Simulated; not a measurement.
# MoS2, a composed functional: a self-consistent calculation at fixed positions

Program: an electronic-structure code (development build), plane waves with its own PAW datasets. The cell matches entry 9009148 of the Crystallography Open Database, at 0.980 times its volume per atom.

## Input

Lengths are in Å, energies in eV and positions fractional. Keys for the starting density, mixing and convergence are left out.

```yaml
crystal:
  lattice:
    - [1.5692164, 0.90598411, 6.10802587]
    - [-1.5692164, 0.90598411, 6.10802587]
    - [0.0, -1.81197815, 6.10802587]
  atoms:
    - { symbol: Mo, position: [0.0, 0.0, 0.0] }
    - { symbol: S, position: [0.25, 0.25, 0.25] }
    - { symbol: S, position: [0.417, 0.417, 0.417] }
kpoints:
  mp_grid: { grid: [7, 7, 7], shift: [0.0, 0.0, 0.0] }
magnetization:
  spin_polarized: false
scf:
  occupations: { method: gaussian, width: 0.0106 }
  lower_state_search: "off"
hamiltonian:
  pseudopotentials: { kind: paw }
  xc: { exchange: { rpbe: 0.86, pbe: 0.14 }, correlation: pbesol }
basis:
  ecutwfc: 420
```

## Result

- Free energy: -6787.6704 eV per cell, -2262.5568 eV per atom (its zero depends on the PAW datasets)
- Energy extrapolated to zero smearing: -6787.6704 eV per cell
- Valence electrons: 26
- k-points at the start of the run: 44
- Spin: not polarised

Electrons near each atom are the smooth valence density's integral over a sphere (radii in Å: Mo 1.40, S 1.32). The spheres may overlap, only waves up to 11 Å⁻¹ are summed, and the values aren't ionic charges.

| Atom | Electrons |
|---|---|
| Mo 1 | 13.09 |
| S 2 | 5.57 |
| S 3 | 5.56 |

Long-wave Fourier components of the smooth valence density, as its integral over the cell times exp(-iG·r), in electrons:

| h k l | d, Å | Re | Im |
|---|---|---|---|
| 1 1 1 | 6.108 | 11.8 | 0.00 |
| 2 2 2 | 3.054 | 2.51 | 0.03 |
| 0 0 1 | 2.688 | 4.97 | -3.22 |
| 0 1 0 | 2.688 | 4.97 | -3.22 |
| 1 0 0 | 2.688 | 4.97 | -3.22 |
| 1 0 1 | 2.606 | 5.56 | 1.73 |
| 0 1 1 | 2.606 | 5.56 | 1.73 |
| 1 1 0 | 2.606 | 5.56 | 1.73 |
| 1 1 2 | 2.337 | 6.35 | 1.29 |
| 2 1 1 | 2.337 | 6.35 | 1.29 |
| 1 2 1 | 2.337 | 6.35 | 1.29 |
| 2 1 2 | 2.183 | 6.02 | -1.78 |
| 1 2 2 | 2.183 | 6.02 | -1.78 |
| 2 2 1 | 2.183 | 6.02 | -1.78 |

This state isn't known to be the ground state.
